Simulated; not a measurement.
# NaBa2ReO6, HSE06: a self-consistent calculation at fixed positions

Program: an electronic-structure code (development build), plane waves with its own PAW datasets. The cell is strained, with displaced atoms. It was generated, and needn't be a real material.

## Input

Lengths are in Å, energies in eV and positions fractional. Keys for the starting density, mixing and convergence are left out.

```yaml
crystal:
  lattice:
    - [0.003569, 4.313876, 4.331097]
    - [4.250118, -0.026248, 4.360914]
    - [4.109737, 4.203312, 0.114133]
  atoms:
    - { symbol: Na, position: [0.522107, 0.486459, 0.503487] }
    - { symbol: Ba, position: [0.248083, 0.245126, 0.254139] }
    - { symbol: Ba, position: [0.748871, 0.730864, 0.76587] }
    - { symbol: Re, position: [0.017485, 0.970726, 0.018656] }
    - { symbol: O, position: [0.761291, 0.226154, 0.235597] }
    - { symbol: O, position: [0.236274, 0.780464, 0.214405] }
    - { symbol: O, position: [0.227492, 0.778956, 0.779298] }
    - { symbol: O, position: [0.772169, 0.203399, 0.782068] }
    - { symbol: O, position: [0.228113, 0.213398, 0.784684] }
    - { symbol: O, position: [0.787257, 0.766429, 0.224057] }
kpoints:
  mp_grid: { grid: [2, 2, 2], shift: [0, 0, 0] }
magnetization:
  spin_polarized: false
scf:
  occupations: { method: gaussian, width: 0.2504 }
hamiltonian:
  pseudopotentials: { kind: paw }
  xc: hse06
basis:
  ecutwfc: 420
```

## Result

The hybrid ran on the mesh above. Its free energy and density were then corrected to a 4×4×4 mesh, by adding the change that a PBE run showed between the two meshes.

- Free energy: -27674.6607 eV per cell, -2767.4661 eV per atom (its zero depends on the PAW datasets)
- Valence electrons: 80
- k-points at the start of the run: 8
- Spin: not polarised

Electrons near each atom are the smooth valence density's integral over a sphere (radii in Å: Na 1.40, Ba 1.40, Re 1.40, O 0.95). The spheres may overlap, only waves up to 11 Å⁻¹ are summed, and the values aren't ionic charges.

| Atom | Electrons |
|---|---|
| Na 1 | 8.52 |
| Ba 2 | 7.30 |
| Ba 3 | 7.30 |
| Re 4 | 14.89 |
| O 5 | 5.68 |
| O 6 | 5.81 |
| O 7 | 5.79 |
| O 8 | 5.67 |
| O 9 | 5.70 |
| O 10 | 5.74 |

Long-wave Fourier components of the smooth valence density, as its integral over the cell times exp(-iG·r), in electrons:

| h k l | d, Å | Re | Im |
|---|---|---|---|
| 0 1 0 | 4.979 | 9.13 | 1.30 |
| 1 1 1 | 4.935 | 8.43 | 0.08 |
| 1 0 0 | 4.930 | 7.97 | -0.06 |
| 0 0 1 | 4.761 | 9.59 | -1.14 |
| 1 1 0 | 4.286 | 18.1 | -0.26 |
| 1 0 1 | 4.269 | 17.7 | -3.73 |
| 0 1 1 | 4.175 | 18.0 | 2.71 |
| 2 1 1 | 3.056 | 13.0 | -1.92 |
| 1 2 1 | 3.044 | 13.4 | 2.59 |
| 1 -1 0 | 3.035 | 12.8 | -5.07 |
| 0 1 -1 | 2.994 | 13.3 | 3.15 |
| 1 0 -1 | 2.940 | 12.8 | -1.13 |
| 1 1 2 | 2.937 | 12.7 | -2.27 |
| 2 2 1 | 2.609 | -2.14 | 0.98 |

This state isn't known to be the ground state.
